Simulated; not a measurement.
# Te6Pr2, PBE: a self-consistent calculation at fixed positions

Program: an electronic-structure code (development build), plane waves with its own PAW datasets. The cell is disordered. It was generated, and needn't be a real material.

## Input

Lengths are in Å, energies in eV and positions fractional. Keys for the starting density, mixing and convergence are left out.

```yaml
crystal:
  lattice:
    - [6.914701, 0.060864, 0.403439]
    - [0.519883, 7.089591, -0.195016]
    - [-0.157126, -0.590401, 5.689642]
  atoms:
    - { symbol: Te, position: [0.737372, 0.86416, 0.965605] }
    - { symbol: Te, position: [0.352056, 0.096866, 0.109679] }
    - { symbol: Te, position: [0.49498, 0.032503, 0.594161] }
    - { symbol: Te, position: [0.517402, 0.493234, 0.820374] }
    - { symbol: Pr, position: [0.032849, 0.406109, 0.85207] }
    - { symbol: Pr, position: [0.013633, 0.917643, 0.463803] }
    - { symbol: Te, position: [0.765725, 0.510516, 0.377693] }
    - { symbol: Te, position: [0.332869, 0.515871, 0.317038] }
kpoints:
  mp_grid: { grid: [3, 3, 3], shift: [0.5, 0.5, 0.5] }
magnetization:
  spin_polarized: false
scf:
  occupations: { method: fermi_dirac }
  lower_state_search: "off"
hamiltonian:
  pseudopotentials: { kind: paw }
  xc: pbe
basis:
  ecutwfc: 420
```

## Result

- Free energy: -55749.8828 eV per cell, -6968.7354 eV per atom (its zero depends on the PAW datasets)
- Energy extrapolated to zero smearing: -55749.3061 eV per cell
- Valence electrons: 122
- k-points at the start of the run: 14
- Spin: not polarised

Electrons near each atom are the smooth valence density's integral over a sphere (radii in Å: Te 1.40, Pr 1.40). The spheres may overlap, only waves up to 11 Å⁻¹ are summed, and the values aren't ionic charges.

| Atom | Electrons |
|---|---|
| Te 1 | 14.05 |
| Te 2 | 14.05 |
| Te 3 | 14.01 |
| Te 4 | 14.02 |
| Pr 5 | 10.32 |
| Pr 6 | 10.31 |
| Te 7 | 14.05 |
| Te 8 | 14.03 |

Long-wave Fourier components of the smooth valence density, as its integral over the cell times exp(-iG·r), in electrons:

| h k l | d, Å | Re | Im |
|---|---|---|---|
| 0 1 0 | 7.024 | -7.23 | 0.86 |
| 1 0 0 | 6.899 | -22.6 | 2.66 |
| 0 0 1 | 5.668 | -0.72 | -2.12 |
| 1 1 0 | 5.145 | -17.5 | 3.20 |
| 0 1 -1 | 4.734 | 0.89 | -5.98 |
| 1 -1 0 | 4.725 | 14.3 | -8.30 |
| 1 0 1 | 4.469 | -13.1 | -3.53 |
| 1 0 -1 | 4.294 | 6.54 | 4.46 |
| 0 1 1 | 4.146 | 4.63 | 0.99 |
| 1 1 -1 | 3.946 | -14.8 | 4.49 |
| 1 -1 1 | 3.862 | 1.17 | 8.36 |
| 1 1 1 | 3.686 | -15.0 | -1.18 |
| 0 2 0 | 3.512 | 49.4 | 5.94 |
| 2 0 0 | 3.449 | 4.17 | 14.2 |

This state isn't known to be the ground state.
